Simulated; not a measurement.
# VN2Cl2, a composed functional: a self-consistent calculation at fixed positions

Program: an electronic-structure code (development build), plane waves with its own PAW datasets. The cell is a known structure type with other elements put in, at an estimated volume. It was generated, and needn't be a real material.

## Input

Lengths are in Å, energies in eV and positions fractional. Keys for the starting density, mixing and convergence are left out.

```yaml
crystal:
  lattice:
    - [3.938615, 3.991956, 0.0]
    - [3.938615, -3.991956, 0.0]
    - [0.0, 0.0, -3.813671]
  atoms:
    - { symbol: V, position: [0.0, 0.0, 0.0], spin: 2.0 }
    - { symbol: "N", position: [0.25, 0.75, 0.0] }
    - { symbol: "N", position: [0.75, 0.25, 0.0] }
    - { symbol: Cl, position: [0.226, 0.226, 0.5] }
    - { symbol: Cl, position: [0.774, 0.774, 0.5] }
kpoints:
  mp_grid: { grid: [2, 2, 3], shift: [0, 0, 0] }
magnetization:
  spin_polarized: true
scf:
  occupations: { method: fermi_dirac }
hamiltonian:
  pseudopotentials: { kind: paw }
  xc:
    exchange: pbe
    correlation: pbe
    exx: [{ coeff: 0.192, omega: 0.845 }, { coeff: 0.044 }]
basis:
  ecutwfc: 420
```

## Result

The hybrid ran on the mesh above. Its free energy and density were then corrected to a 3×3×5 mesh, by adding the change that a PBE run showed between the two meshes.

- Free energy: -5834.8159 eV per cell, -1166.9632 eV per atom (its zero depends on the PAW datasets)
- Valence electrons: 37
- Spin: collinear
- Total spin moment of the cell: about -3.0 μB

Electrons near each atom are the smooth valence density's integral over a sphere (radii in Å: V 1.40, N 1.02, Cl 1.28). The spheres may overlap, only waves up to 11 Å⁻¹ are summed, and the values aren't ionic charges. The spin moments are the program's own, from other spheres that don't overlap.

| Atom | Electrons | Spin moment, μB |
|---|---|---|
| V 1 | 12.00 | 1.38 |
| N 2 | 4.25 | -1.70 |
| N 3 | 4.25 | -1.70 |
| Cl 4 | 6.14 | -0.12 |
| Cl 5 | 6.14 | -0.12 |

Long-wave Fourier components of the smooth valence density, as its integral over the cell times exp(-iG·r), in electrons:

| h k l | d, Å | Re | Im |
|---|---|---|---|
| 0 1 0 | 5.607 | 12.7 | 0.00 |
| 1 0 0 | 5.607 | 12.7 | 0.00 |
| 1 -1 0 | 3.992 | 11.2 | 0.00 |
| 1 1 0 | 3.939 | 8.40 | 0.00 |
| 0 0 1 | 3.814 | 7.83 | 0.00 |
| 0 1 1 | 3.154 | 7.34 | 0.00 |
| 0 1 -1 | 3.154 | 7.34 | 0.00 |
| 1 0 1 | 3.154 | 7.32 | 0.00 |
| 1 0 -1 | 3.154 | 7.32 | 0.00 |
| 0 2 0 | 2.804 | -4.11 | 0.00 |
| 2 0 0 | 2.804 | -4.17 | 0.00 |
| 1 -1 1 | 2.757 | -4.35 | 0.00 |
| 1 -1 -1 | 2.757 | -4.35 | 0.00 |
| 1 1 1 | 2.740 | 19.6 | 0.00 |

This state isn't known to be the ground state.
